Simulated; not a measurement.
# Mn4O8, r2SCAN: a self-consistent calculation at fixed positions

Program: an electronic-structure code (development build), plane waves with its own PAW datasets. The cell is a slab in vacuum. It was generated, and needn't be a real material.

## Input

Lengths are in Å, energies in eV and positions fractional. Keys for the starting density, mixing and convergence are left out.

```yaml
crystal:
  lattice:
    - [9.267237, 0.0, 0.0]
    - [0.101733, 2.866179, 0.0]
    - [0.0, 0.0, 15.419238]
  atoms:
    - { symbol: Mn, position: [0.135192, 0.240034, 0.175591] }
    - { symbol: Mn, position: [0.865311, 0.746201, 0.164836] }
    - { symbol: Mn, position: [0.362917, 0.74363, 0.032974] }
    - { symbol: Mn, position: [0.63395, 0.252944, 0.022923] }
    - { symbol: O, position: [0.276625, 0.244336, 0.265976] }
    - { symbol: O, position: [0.72715, 0.752723, 0.07567] }
    - { symbol: O, position: [0.23011, 0.747305, 0.124919] }
    - { symbol: O, position: [0.780096, 0.23857, 0.2165] }
    - { symbol: O, position: [0.970724, 0.25575, 0.107696] }
    - { symbol: O, position: [0.035201, 0.740117, 0.231229] }
    - { symbol: O, position: [0.537121, 0.751249, 0.254121] }
    - { symbol: O, position: [0.468927, 0.241052, 0.088606] }
kpoints:
  mp_grid: { grid: [2, 6, 1], shift: [0.0, 0.0, 0.0] }
magnetization:
  spin_polarized: false
scf:
  occupations: { method: fermi_dirac, width: 0.0897 }
  lower_state_search: "off"
hamiltonian:
  pseudopotentials: { kind: paw }
  xc: r2scan
basis:
  ecutwfc: 500
```

## Result

- Free energy: -20145.2886 eV per cell, -1678.7740 eV per atom (its zero depends on the PAW datasets)
- Energy extrapolated to zero smearing: -20145.0160 eV per cell
- Valence electrons: 108
- k-points at the start of the run: 8
- Spin: not polarised

Electrons near each atom are the smooth valence density's integral over a sphere (radii in Å: Mn 1.40, O 0.95). The spheres may overlap, only waves up to 11 Å⁻¹ are summed, and the values aren't ionic charges.

| Atom | Electrons |
|---|---|
| Mn 1 | 16.13 |
| Mn 2 | 16.17 |
| Mn 3 | 14.80 |
| Mn 4 | 15.14 |
| O 5 | 5.26 |
| O 6 | 5.72 |
| O 7 | 5.75 |
| O 8 | 5.58 |
| O 9 | 5.73 |
| O 10 | 5.70 |
| O 11 | 5.06 |
| O 12 | 5.62 |

Long-wave Fourier components of the smooth valence density, as its integral over the cell times exp(-iG·r), in electrons:

| h k l | d, Å | Re | Im |
|---|---|---|---|
| 0 0 1 | 15.419 | 63.2 | -68.4 |
| 1 0 0 | 9.261 | 0.02 | -0.24 |
| 1 0 1 | 7.939 | -11.2 | -10.6 |
| 1 0 -1 | 7.939 | -6.25 | 16.7 |
| 0 0 2 | 7.710 | -3.95 | -56.4 |
| 1 0 2 | 5.925 | -26.0 | -6.73 |
| 1 0 -2 | 5.925 | -28.9 | 16.1 |
| 0 0 3 | 5.140 | -12.3 | -10.9 |
| 2 0 0 | 4.631 | -6.80 | 0.11 |
| 1 0 3 | 4.494 | -33.2 | 10.4 |
| 1 0 -3 | 4.494 | -37.7 | -8.94 |
| 2 0 1 | 4.435 | -4.54 | 5.29 |
| 2 0 -1 | 4.435 | -4.62 | -2.31 |
| 2 0 2 | 3.970 | 2.52 | 5.97 |

This state isn't known to be the ground state.
